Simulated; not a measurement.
# SrFe2As2, PBE: a self-consistent calculation at fixed positions

Program: an electronic-structure code (development build), plane waves with its own PAW datasets. The cell matches entry 9016374 of the Crystallography Open Database, at 0.999 times its volume per atom.

## Input

Lengths are in Å, energies in eV and positions fractional. Keys for the starting density, mixing and convergence are left out.

```yaml
crystal:
  lattice:
    - [0.0, 3.923048, 0.0]
    - [3.923048, 0.0, 0.0]
    - [1.961524, 1.961524, -6.180228]
  atoms:
    - { symbol: Sr, position: [0.0, 0.0, 0.0] }
    - { symbol: Fe, position: [0.25, 0.75, 0.5] }
    - { symbol: Fe, position: [0.75, 0.25, 0.5] }
    - { symbol: As, position: [0.36, 0.36, 0.28] }
    - { symbol: As, position: [0.64, 0.64, 0.72] }
kpoints:
  mp_grid: { grid: [5, 5, 3], shift: [0.5, 0.5, 0.0] }
magnetization:
  spin_polarized: false
scf:
  occupations: { method: fermi_dirac }
  lower_state_search: "off"
hamiltonian:
  pseudopotentials: { kind: paw }
  xc: pbe
basis:
  ecutwfc: 420
```

## Result

- Free energy: -22220.0034 eV per cell, -4444.0007 eV per atom (its zero depends on the PAW datasets)
- Energy extrapolated to zero smearing: -22219.9209 eV per cell
- Valence electrons: 72
- k-points at the start of the run: 24
- Spin: not polarised

Electrons near each atom are the smooth valence density's integral over a sphere (radii in Å: Sr 1.40, Fe 1.40, As 1.40). The spheres may overlap, only waves up to 11 Å⁻¹ are summed, and the values aren't ionic charges.

| Atom | Electrons |
|---|---|
| Sr 1 | 8.06 |
| Fe 2 | 15.89 |
| Fe 3 | 15.89 |
| As 4 | 14.36 |
| As 5 | 14.36 |

Long-wave Fourier components of the smooth valence density, as its integral over the cell times exp(-iG·r), in electrons:

| h k l | d, Å | Re | Im |
|---|---|---|---|
| 0 0 1 | 6.180 | -26.5 | 0.00 |
| 0 1 0 | 3.739 | -8.78 | 0.00 |
| 0 1 1 | 3.739 | -8.78 | 0.00 |
| 1 0 0 | 3.739 | -8.78 | 0.00 |
| 1 0 1 | 3.739 | -8.78 | 0.00 |
| 0 0 2 | 3.090 | 8.84 | 0.00 |
| 0 1 2 | 2.841 | 21.2 | 0.00 |
| 0 1 -1 | 2.841 | 21.2 | 0.00 |
| 1 0 2 | 2.841 | 21.2 | 0.00 |
| 1 0 -1 | 2.841 | 21.2 | 0.00 |
| 1 1 1 | 2.774 | 1.46 | 0.00 |
| 1 -1 0 | 2.774 | 1.46 | 0.00 |
| 1 1 0 | 2.531 | 20.9 | 0.00 |
| 1 1 2 | 2.531 | 20.9 | 0.00 |

This state isn't known to be the ground state.
